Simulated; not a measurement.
# Zr4Cu2, a composed functional: a self-consistent calculation at fixed positions

Program: an electronic-structure code (development build), plane waves with its own PAW datasets. The cell matches entry 4310034 of the Crystallography Open Database, at 1.025 times its volume per atom.

## Input

Lengths are in Å, energies in eV and positions fractional. Keys for the starting density, mixing and convergence are left out.

```yaml
crystal:
  lattice:
    - [0.0, 0.0, 3.608402]
    - [5.756431, -4.085791, 1.804201]
    - [3.673372, 4.085791, -1.804201]
  atoms:
    - { symbol: Zr, position: [0.2423, 0.84, 0.3246] }
    - { symbol: Zr, position: [0.7577, 0.16, 0.6754] }
    - { symbol: Zr, position: [0.0991, 0.5735, 0.7717] }
    - { symbol: Zr, position: [0.9009, 0.4265, 0.2283] }
    - { symbol: Cu, position: [0.534, 0.847, 0.915] }
    - { symbol: Cu, position: [0.466, 0.153, 0.085] }
kpoints:
  mp_grid: { grid: [4, 2, 2], shift: [0, 0, 0] }
magnetization:
  spin_polarized: false
scf:
  occupations: { method: fermi_dirac }
hamiltonian:
  pseudopotentials: { kind: paw }
  xc:
    exchange: pbe
    correlation: pbe
    exx: { coeff: 0.125, omega: 0.263 }
basis:
  ecutwfc: 420
```

## Result

The hybrid ran on the mesh above. Its free energy and density were then corrected to a 5×3×4 mesh, by adding the change that a PBE run showed between the two meshes.

- Free energy: -29988.2489 eV per cell, -4998.0415 eV per atom (its zero depends on the PAW datasets)
- Valence electrons: 86
- k-points at the start of the run: 12
- Spin: not polarised

Electrons near each atom are the smooth valence density's integral over a sphere (radii in Å: Zr 1.40, Cu 1.40). The spheres may overlap, only waves up to 11 Å⁻¹ are summed, and the values aren't ionic charges.

| Atom | Electrons |
|---|---|
| Zr 1 | 9.70 |
| Zr 2 | 9.70 |
| Zr 3 | 9.82 |
| Zr 4 | 9.82 |
| Cu 5 | 18.57 |
| Cu 6 | 18.57 |

Long-wave Fourier components of the smooth valence density, as its integral over the cell times exp(-iG·r), in electrons:

| h k l | d, Å | Re | Im |
|---|---|---|---|
| 0 1 0 | 7.012 | 13.1 | 0.00 |
| 0 0 1 | 5.458 | 24.1 | 0.00 |
| 0 1 1 | 4.569 | 1.63 | 0.00 |
| 0 1 -1 | 4.086 | 19.1 | 0.00 |
| 0 2 0 | 3.506 | -8.27 | 0.00 |
| 1 0 -1 | 3.356 | -17.2 | 0.00 |
| 1 1 0 | 3.356 | -17.2 | 0.00 |
| 1 0 0 | 3.301 | -18.6 | 0.00 |
| 1 1 -1 | 3.301 | -18.6 | 0.00 |
| 0 2 1 | 3.117 | -0.26 | 0.00 |
| 1 2 0 | 2.812 | 13.6 | 0.00 |
| 1 -1 -1 | 2.812 | 13.6 | 0.00 |
| 0 2 -1 | 2.807 | -8.98 | 0.00 |
| 0 0 2 | 2.729 | -2.62 | 0.00 |

This state isn't known to be the ground state.
